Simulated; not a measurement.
# Te2OsSc6, r2SCAN: a self-consistent calculation at fixed positions

Program: an electronic-structure code (development build), plane waves with its own PAW datasets. The cell is a slab in vacuum. It was generated, and needn't be a real material.

## Input

Lengths are in Å, energies in eV and positions fractional. Keys for the starting density, mixing and convergence are left out.

```yaml
crystal:
  lattice:
    - [3.76135, 0.0, 0.0]
    - [0.334712, 7.473899, 0.0]
    - [0.0, 0.0, 14.211112]
  atoms:
    - { symbol: Te, position: [0.032477, 0.041082, 0.253183] }
    - { symbol: Te, position: [0.021882, 0.551602, 0.096735] }
    - { symbol: Os, position: [0.587554, 0.51825, 0.39787] }
    - { symbol: Sc, position: [0.612603, 0.148093, 0.397907] }
    - { symbol: Sc, position: [0.543129, 0.227084, 0.116667] }
    - { symbol: Sc, position: [0.500028, 0.750301, 0.213309] }
    - { symbol: Sc, position: [0.059553, 0.794506, 0.4161] }
    - { symbol: Sc, position: [0.052506, 0.42918, 0.28871] }
    - { symbol: Sc, position: [0.011684, 0.918595, 0.060904] }
kpoints:
  mp_grid: { grid: [5, 3, 1], shift: [0.5, 0.0, 0.0] }
magnetization:
  spin_polarized: false
scf:
  occupations: { method: fermi_dirac, width: 0.0657 }
  lower_state_search: "off"
hamiltonian:
  pseudopotentials: { kind: paw }
  xc: r2scan
basis:
  ecutwfc: 500
```

## Result

- Free energy: -38231.6267 eV per cell, -4247.9585 eV per atom (its zero depends on the PAW datasets)
- Energy extrapolated to zero smearing: -38231.5563 eV per cell
- Valence electrons: 114
- k-points at the start of the run: 8
- Spin: not polarised

Electrons near each atom are the smooth valence density's integral over a sphere (radii in Å: Te 1.40, Os 1.40, Sc 1.40). The spheres may overlap, only waves up to 11 Å⁻¹ are summed, and the values aren't ionic charges.

| Atom | Electrons |
|---|---|
| Te 1 | 14.40 |
| Te 2 | 14.32 |
| Os 3 | 14.88 |
| Sc 4 | 9.52 |
| Sc 5 | 9.44 |
| Sc 6 | 9.58 |
| Sc 7 | 9.44 |
| Sc 8 | 9.88 |
| Sc 9 | 9.50 |

Long-wave Fourier components of the smooth valence density, as its integral over the cell times exp(-iG·r), in electrons:

| h k l | d, Å | Re | Im |
|---|---|---|---|
| 0 0 1 | 14.211 | -0.15 | -77.3 |
| 0 1 0 | 7.474 | -4.65 | 4.76 |
| 0 0 2 | 7.106 | -7.13 | 2.56 |
| 0 1 1 | 6.615 | 4.92 | 3.14 |
| 0 1 -1 | 6.615 | 3.29 | -0.99 |
| 0 1 2 | 5.150 | -3.14 | 1.11 |
| 0 1 -2 | 5.150 | -7.38 | 8.73 |
| 0 0 3 | 4.737 | 4.02 | -29.9 |
| 0 1 3 | 4.001 | 1.58 | 9.72 |
| 0 1 -3 | 4.001 | -5.09 | -17.4 |
| 1 0 0 | 3.758 | 13.5 | 3.15 |
| 0 2 0 | 3.737 | 15.2 | -8.01 |
| 1 0 1 | 3.633 | 13.4 | -14.7 |
| 1 0 -1 | 3.633 | 12.1 | 3.35 |

This state isn't known to be the ground state.
